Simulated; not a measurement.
# Hg3CuCe, r2SCAN with spin-orbit coupling: a self-consistent calculation at fixed positions

Program: an electronic-structure code (development build), plane waves with its own PAW datasets. The cell is a crystal's, with a point defect. It was generated, and needn't be a real material.

## Input

Lengths are in Å, energies in eV and positions fractional. Keys for the starting density, mixing and convergence are left out.

```yaml
crystal:
  lattice:
    - [0.08416, 4.580772, -0.086803]
    - [4.560678, 0.08416, 0.009272]
    - [2.311031, 2.439084, -5.673627]
  atoms:
    - { symbol: Hg, position: [0.091494, 0.164718, 0.740415] }
    - { symbol: Cu, position: [0.476146, 0.528174, 0.971808] }
    - { symbol: Hg, position: [0.851231, 0.32776, 0.246036] }
    - { symbol: Ce, position: [0.38608, 0.892833, 0.231492] }
    - { symbol: Hg, position: [0.753459, 0.724028, 0.494552] }
kpoints:
  mp_grid: { grid: [4, 4, 3], shift: [0.0, 0.5, 0.5] }
magnetization:
  noncollinear: true
  spin_orbit: true
scf:
  occupations: { method: gaussian, width: 0.0412 }
hamiltonian:
  pseudopotentials: { kind: paw_fr }
  xc: r2scan
basis:
  ecutwfc: 500
```

## Result

- Free energy: -54611.9493 eV per cell, -10922.3899 eV per atom (its zero depends on the PAW datasets)
- Energy extrapolated to zero smearing: -54611.9460 eV per cell
- Valence electrons: 91
- k-points at the start of the run: 24
- Spin: spinor wavefunctions, with every site's spin moment under 0.01 μB

Electrons near each atom are the smooth valence density's integral over a sphere (radii in Å: Hg 1.40, Cu 1.40, Ce 1.40). The spheres may overlap, only waves up to 11 Å⁻¹ are summed, and the values aren't ionic charges.

| Atom | Electrons |
|---|---|
| Hg 1 | 18.50 |
| Cu 2 | 18.47 |
| Hg 3 | 18.81 |
| Ce 4 | 9.48 |
| Hg 5 | 18.91 |

Long-wave Fourier components of the smooth valence density, as its integral over the cell times exp(-iG·r), in electrons:

| h k l | d, Å | Re | Im |
|---|---|---|---|
| 0 0 1 | 5.632 | 0.35 | -6.30 |
| 1 0 1 | 4.297 | -0.14 | -11.5 |
| 0 1 0 | 4.233 | -12.6 | -4.52 |
| 0 1 1 | 4.218 | -9.50 | -4.46 |
| 1 0 0 | 4.184 | 1.09 | 12.5 |
| 1 1 1 | 3.291 | 24.5 | -0.87 |
| 1 -1 0 | 3.171 | 20.9 | 9.92 |
| 1 0 2 | 2.958 | -28.6 | 4.20 |
| 0 1 -1 | 2.905 | -14.5 | -15.0 |
| 0 1 2 | 2.891 | -21.9 | 26.5 |
| 1 1 2 | 2.871 | -5.12 | 28.7 |
| 1 0 -1 | 2.850 | -29.0 | -17.4 |
| 0 0 2 | 2.816 | -2.65 | 2.71 |
| 1 1 0 | 2.812 | 6.39 | -28.3 |

A later search on this cell and these settings reached a state 44 meV per atom lower, so the state above isn't the ground state. An open f shell has many self-consistent states, and a run often ends in a higher one.
